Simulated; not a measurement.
# Cs2F6YK, a composed functional: a self-consistent calculation at fixed positions

Program: an electronic-structure code (development build), plane waves with its own PAW datasets. The cell is a known structure type with other elements put in, then strained and with its atoms displaced. It was generated, and needn't be a real material.

## Input

Lengths are in Å, energies in eV and positions fractional. Keys for the starting density, mixing and convergence are left out.

```yaml
crystal:
  lattice:
    - [0.022431, 4.846917, 4.97233]
    - [4.870771, 0.054561, 4.9402]
    - [4.898249, 4.842266, 0.027082]
  atoms:
    - { symbol: Cs, position: [0.281635, 0.204886, 0.26782] }
    - { symbol: Cs, position: [0.764349, 0.750929, 0.718921] }
    - { symbol: F, position: [0.753511, 0.229048, 0.192583] }
    - { symbol: F, position: [0.219746, 0.797392, 0.24909] }
    - { symbol: F, position: [0.218161, 0.755336, 0.780733] }
    - { symbol: F, position: [0.770786, 0.218356, 0.757726] }
    - { symbol: F, position: [0.190797, 0.227298, 0.769835] }
    - { symbol: F, position: [0.765524, 0.780205, 0.242665] }
    - { symbol: "Y", position: [0.029411, 0.968599, 0.007289] }
    - { symbol: K, position: [0.494418, 0.50647, 0.481097] }
kpoints:
  mp_grid: { grid: [3, 3, 3], shift: [0.0, 0.5, 0.5] }
magnetization:
  spin_polarized: false
scf:
  occupations: { method: fermi_dirac, width: 0.0486 }
  lower_state_search: "off"
hamiltonian:
  pseudopotentials: { kind: paw }
  xc: { exchange: r2scan, correlation: pbe }
basis:
  ecutwfc: 500
```

## Result

- Free energy: -21649.1135 eV per cell, -2164.9113 eV per atom (its zero depends on the PAW datasets)
- Energy extrapolated to zero smearing: -21649.1135 eV per cell
- Valence electrons: 80
- k-points at the start of the run: 14
- Spin: not polarised

Electrons near each atom are the smooth valence density's integral over a sphere (radii in Å: Cs 1.40, F 0.96, Y 1.40, K 1.40). The spheres may overlap, only waves up to 11 Å⁻¹ are summed, and the values aren't ionic charges.

| Atom | Electrons |
|---|---|
| Cs 1 | 6.68 |
| Cs 2 | 6.68 |
| F 3 | 6.75 |
| F 4 | 6.77 |
| F 5 | 6.75 |
| F 6 | 6.72 |
| F 7 | 6.76 |
| F 8 | 6.74 |
| Y 9 | 8.99 |
| K 10 | 7.85 |

Long-wave Fourier components of the smooth valence density, as its integral over the cell times exp(-iG·r), in electrons:

| h k l | d, Å | Re | Im |
|---|---|---|---|
| 1 1 1 | 5.672 | 8.41 | 0.12 |
| 1 0 0 | 5.636 | 6.92 | -0.88 |
| 0 0 1 | 5.630 | 4.27 | -1.01 |
| 0 1 0 | 5.587 | 9.25 | 1.86 |
| 1 1 0 | 4.942 | 17.5 | 0.31 |
| 0 1 1 | 4.873 | 17.1 | -3.75 |
| 1 0 1 | 4.817 | 16.1 | 3.88 |
| 1 0 -1 | 3.472 | 8.82 | -4.18 |
| 2 1 1 | 3.471 | 8.57 | 0.35 |
| 1 2 1 | 3.468 | 9.09 | -1.88 |
| 1 1 2 | 3.443 | 8.77 | -0.56 |
| 0 1 -1 | 3.429 | 7.27 | 0.97 |
| 1 -1 0 | 3.408 | 7.40 | -3.28 |
| 2 2 1 | 2.982 | -6.22 | -1.09 |

This state isn't known to be the ground state.
